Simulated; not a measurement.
# Si2Os2Co, ωPBEh: a self-consistent calculation at fixed positions

Program: an electronic-structure code (development build), plane waves with its own PAW datasets. The cell is a known structure type with other elements put in, then strained and with its atoms displaced. It was generated, and needn't be a real material.

## Input

Lengths are in Å, energies in eV and positions fractional. Keys for the starting density, mixing and convergence are left out.

```yaml
crystal:
  lattice:
    - [-0.000685, 3.887058, -0.000336]
    - [3.886084, -0.000685, 9.2e-05]
    - [1.942591, 1.94358, -4.554118]
  atoms:
    - { symbol: Si, position: [0.379162, 0.378315, 0.244364] }
    - { symbol: Si, position: [0.611111, 0.618594, 0.767179] }
    - { symbol: Os, position: [0.75526, 0.249768, 0.499231], spin: 2.0 }
    - { symbol: Os, position: [0.243221, 0.749226, 0.506368], spin: 2.0 }
    - { symbol: Co, position: [0.991744, 0.996967, 0.006756], spin: 3.0 }
kpoints:
  mp_grid: { grid: [3, 3, 2], shift: [0, 0, 0] }
magnetization:
  spin_polarized: true
scf:
  occupations: { method: methfessel_paxton, width: 0.1768 }
hamiltonian:
  pseudopotentials: { kind: paw }
  xc: wpbeh
basis:
  ecutwfc: 420
```

## Result

The hybrid ran on the mesh above. Its free energy and density were then corrected to a 5×5×4 mesh, by adding the change that a PBE run showed between the two meshes.

- Free energy: -29148.1791 eV per cell, -5829.6358 eV per atom (its zero depends on the PAW datasets)
- Valence electrons: 57
- k-points at the start of the run: 10
- Spin: collinear
- Total spin moment of the cell: about 2.3 μB

Electrons near each atom are the smooth valence density's integral over a sphere (radii in Å: Si 1.40, Os 1.40, Co 1.39). The spheres may overlap, only waves up to 11 Å⁻¹ are summed, and the values aren't ionic charges. The spin moments are the program's own, from other spheres that don't overlap.

| Atom | Electrons | Spin moment, μB |
|---|---|---|
| Si 1 | 4.80 | -0.01 |
| Si 2 | 4.71 | -0.01 |
| Os 3 | 15.56 | 0.11 |
| Os 4 | 15.56 | 0.11 |
| Co 5 | 16.06 | 2.40 |

Long-wave Fourier components of the smooth valence density, as its integral over the cell times exp(-iG·r), in electrons:

| h k l | d, Å | Re | Im |
|---|---|---|---|
| 0 0 1 | 4.554 | -9.88 | -0.20 |
| 1 0 1 | 3.575 | 10.8 | 0.15 |
| 1 0 0 | 3.575 | 11.8 | 0.63 |
| 0 1 0 | 3.574 | 11.0 | 0.23 |
| 0 1 1 | 3.574 | 10.6 | -0.24 |
| 1 -1 0 | 2.749 | -2.92 | 0.41 |
| 1 1 1 | 2.748 | -2.94 | 0.51 |
| 1 0 2 | 2.393 | 11.5 | -0.38 |
| 0 1 -1 | 2.393 | 11.9 | 0.71 |
| 1 0 -1 | 2.393 | 10.7 | 1.06 |
| 0 1 2 | 2.392 | 12.1 | -0.78 |
| 1 -1 1 | 2.353 | 24.3 | -0.32 |
| 1 -1 -1 | 2.353 | 24.2 | 1.08 |
| 1 1 2 | 2.353 | 24.3 | -0.52 |

This state isn't known to be the ground state.
